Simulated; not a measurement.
# Cu8Ba2S6, PBE: a self-consistent calculation at fixed positions

Program: an electronic-structure code (development build), plane waves with its own PAW datasets. The cell matches entry 1527568 of the Crystallography Open Database, at 1.015 times its volume per atom.

## Input

Lengths are in Å, energies in eV and positions fractional. Keys for the starting density, mixing and convergence are left out.

```yaml
crystal:
  lattice:
    - [2.03900411, 6.96534132, 0.0]
    - [2.03900411, -6.96534132, 0.0]
    - [0.0, 0.0, -10.42341873]
  atoms:
    - { symbol: Cu, position: [0.1076, 0.8924, 0.4691] }
    - { symbol: Cu, position: [0.8924, 0.1076, 0.9691] }
    - { symbol: Cu, position: [0.8924, 0.1076, 0.5309] }
    - { symbol: Cu, position: [0.1076, 0.8924, 0.0309] }
    - { symbol: Ba, position: [0.2456, 0.7544, 0.75] }
    - { symbol: Ba, position: [0.7544, 0.2456, 0.25] }
    - { symbol: S, position: [0.0684, 0.9316, 0.25] }
    - { symbol: S, position: [0.9316, 0.0684, 0.75] }
    - { symbol: S, position: [0.6492, 0.3508, 0.5536] }
    - { symbol: S, position: [0.3508, 0.6492, 0.0536] }
    - { symbol: S, position: [0.3508, 0.6492, 0.4464] }
    - { symbol: S, position: [0.6492, 0.3508, 0.9464] }
    - { symbol: Cu, position: [0.4977, 0.5023, 0.6268] }
    - { symbol: Cu, position: [0.5023, 0.4977, 0.1268] }
    - { symbol: Cu, position: [0.5023, 0.4977, 0.3732] }
    - { symbol: Cu, position: [0.4977, 0.5023, 0.8732] }
kpoints:
  mp_grid: { grid: [5, 5, 2], shift: [0.0, 0.0, 0.5] }
magnetization:
  spin_polarized: true
scf:
  occupations: { method: fermi_dirac }
hamiltonian:
  pseudopotentials: { kind: paw }
  xc: pbe
basis:
  ecutwfc: 420
```

## Result

- Free energy: -70323.0985 eV per cell, -4395.1937 eV per atom (its zero depends on the PAW datasets)
- Energy extrapolated to zero smearing: -70323.0965 eV per cell
- Valence electrons: 208
- k-points at the start of the run: 9
- Spin: collinear, with every site's spin moment under 0.01 μB

Electrons near each atom are the smooth valence density's integral over a sphere (radii in Å: Cu 1.40, Ba 1.40, S 1.32). The spheres may overlap, only waves up to 11 Å⁻¹ are summed, and the values aren't ionic charges.

| Atom | Electrons |
|---|---|
| Cu 1 | 18.67 |
| Cu 2 | 18.67 |
| Cu 3 | 18.67 |
| Cu 4 | 18.67 |
| Ba 5 | 7.39 |
| Ba 6 | 7.39 |
| S 7 | 5.40 |
| S 8 | 5.40 |
| S 9 | 5.45 |
| S 10 | 5.45 |
| S 11 | 5.45 |
| S 12 | 5.45 |
| Cu 13 | 18.59 |
| Cu 14 | 18.59 |
| Cu 15 | 18.59 |
| Cu 16 | 18.59 |

Long-wave Fourier components of the smooth valence density, as its integral over the cell times exp(-iG·r), in electrons:

| h k l | d, Å | Re | Im |
|---|---|---|---|
| 1 -1 0 | 6.965 | 72.1 | 0.00 |
| 1 -1 1 | 5.791 | -15.0 | 0.00 |
| 1 -1 -1 | 5.791 | 15.0 | 0.00 |
| 0 0 2 | 5.212 | 54.1 | 0.00 |
| 1 -1 2 | 4.173 | 13.6 | 0.00 |
| 1 -1 -2 | 4.173 | 13.6 | 0.00 |
| 0 1 0 | 3.914 | -16.0 | 0.00 |
| 1 0 0 | 3.914 | -16.0 | 0.00 |
| 0 1 1 | 3.664 | 4.36 | 0.00 |
| 0 1 -1 | 3.664 | -4.36 | 0.00 |
| 1 0 1 | 3.664 | -4.36 | 0.00 |
| 1 0 -1 | 3.664 | 4.36 | 0.00 |
| 2 -2 0 | 3.483 | 2.62 | 0.00 |
| 2 -2 1 | 3.303 | -16.6 | 0.00 |

This state isn't known to be the ground state.
